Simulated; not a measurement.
# Bi4S4Br4, RPBE: a self-consistent calculation at fixed positions

Program: an electronic-structure code (development build), plane waves with its own PAW datasets. The cell is a known structure type with other elements put in, at an estimated volume, with no exact symmetry. It was generated, and needn't be a real material.

## Input

Lengths are in Å, energies in eV and positions fractional. Keys for the starting density, mixing and convergence are left out.

```yaml
crystal:
  lattice:
    - [7.91248116, -0.00089814, -0.08176033]
    - [-0.00108537, 9.99854662, -0.13119781]
    - [-0.04088067, -0.05423755, 3.96650705]
  atoms:
    - { symbol: Bi, position: [0.136229, 0.134803, 0.187181] }
    - { symbol: Bi, position: [0.874512, 0.869388, 0.7423] }
    - { symbol: Bi, position: [0.666912, 0.357818, 0.24897] }
    - { symbol: Bi, position: [0.360995, 0.607978, 0.806732] }
    - { symbol: S, position: [0.794472, 0.026205, 0.22972] }
    - { symbol: S, position: [0.215758, 0.973158, 0.729909] }
    - { symbol: S, position: [0.274843, 0.469733, 0.286108] }
    - { symbol: S, position: [0.702752, 0.540507, 0.718247] }
    - { symbol: Br, position: [0.499788, 0.82001, 0.224002] }
    - { symbol: Br, position: [0.51445, 0.19311, 0.745277] }
    - { symbol: Br, position: [0.977636, 0.675976, 0.223368] }
    - { symbol: Br, position: [0.013681, 0.315305, 0.742034] }
kpoints:
  mp_grid: { grid: [3, 2, 5], shift: [0.5, 0.0, 0.0] }
magnetization:
  spin_polarized: false
scf:
  occupations: { method: fermi_dirac }
  lower_state_search: "off"
hamiltonian:
  pseudopotentials: { kind: paw }
  xc: rpbe
basis:
  ecutwfc: 420
```

## Result

- Free energy: -64431.2707 eV per cell, -5369.2726 eV per atom (its zero depends on the PAW datasets)
- Energy extrapolated to zero smearing: -64431.2695 eV per cell
- Valence electrons: 112
- k-points at the start of the run: 16
- Spin: not polarised

Electrons near each atom are the smooth valence density's integral over a sphere (radii in Å: Bi 1.40, S 1.32, Br 1.40). The spheres may overlap, only waves up to 11 Å⁻¹ are summed, and the values aren't ionic charges.

| Atom | Electrons |
|---|---|
| Bi 1 | 12.71 |
| Bi 2 | 12.67 |
| Bi 3 | 12.61 |
| Bi 4 | 12.73 |
| S 5 | 5.31 |
| S 6 | 5.29 |
| S 7 | 5.37 |
| S 8 | 5.26 |
| Br 9 | 6.08 |
| Br 10 | 6.11 |
| Br 11 | 6.11 |
| Br 12 | 6.13 |

Long-wave Fourier components of the smooth valence density, as its integral over the cell times exp(-iG·r), in electrons:

| h k l | d, Å | Re | Im |
|---|---|---|---|
| 0 1 0 | 9.996 | -1.17 | -2.26 |
| 1 0 0 | 7.911 | 3.04 | 1.33 |
| 1 -1 0 | 6.205 | 17.2 | 0.83 |
| 1 1 0 | 6.202 | 16.5 | 0.43 |
| 0 2 0 | 4.998 | 0.66 | -0.21 |
| 1 -2 0 | 4.227 | 23.8 | -5.32 |
| 1 2 0 | 4.224 | -25.5 | -2.62 |
| 0 0 1 | 3.965 | 6.33 | 0.18 |
| 2 0 0 | 3.956 | -4.82 | 0.47 |
| 0 1 -1 | 3.720 | 15.7 | 0.65 |
| 2 -1 0 | 3.679 | 30.2 | -4.42 |
| 2 1 0 | 3.677 | -23.9 | 2.17 |
| 0 1 1 | 3.652 | -13.6 | -0.13 |
| 1 0 -1 | 3.574 | -1.97 | -3.62 |

This state isn't known to be the ground state.
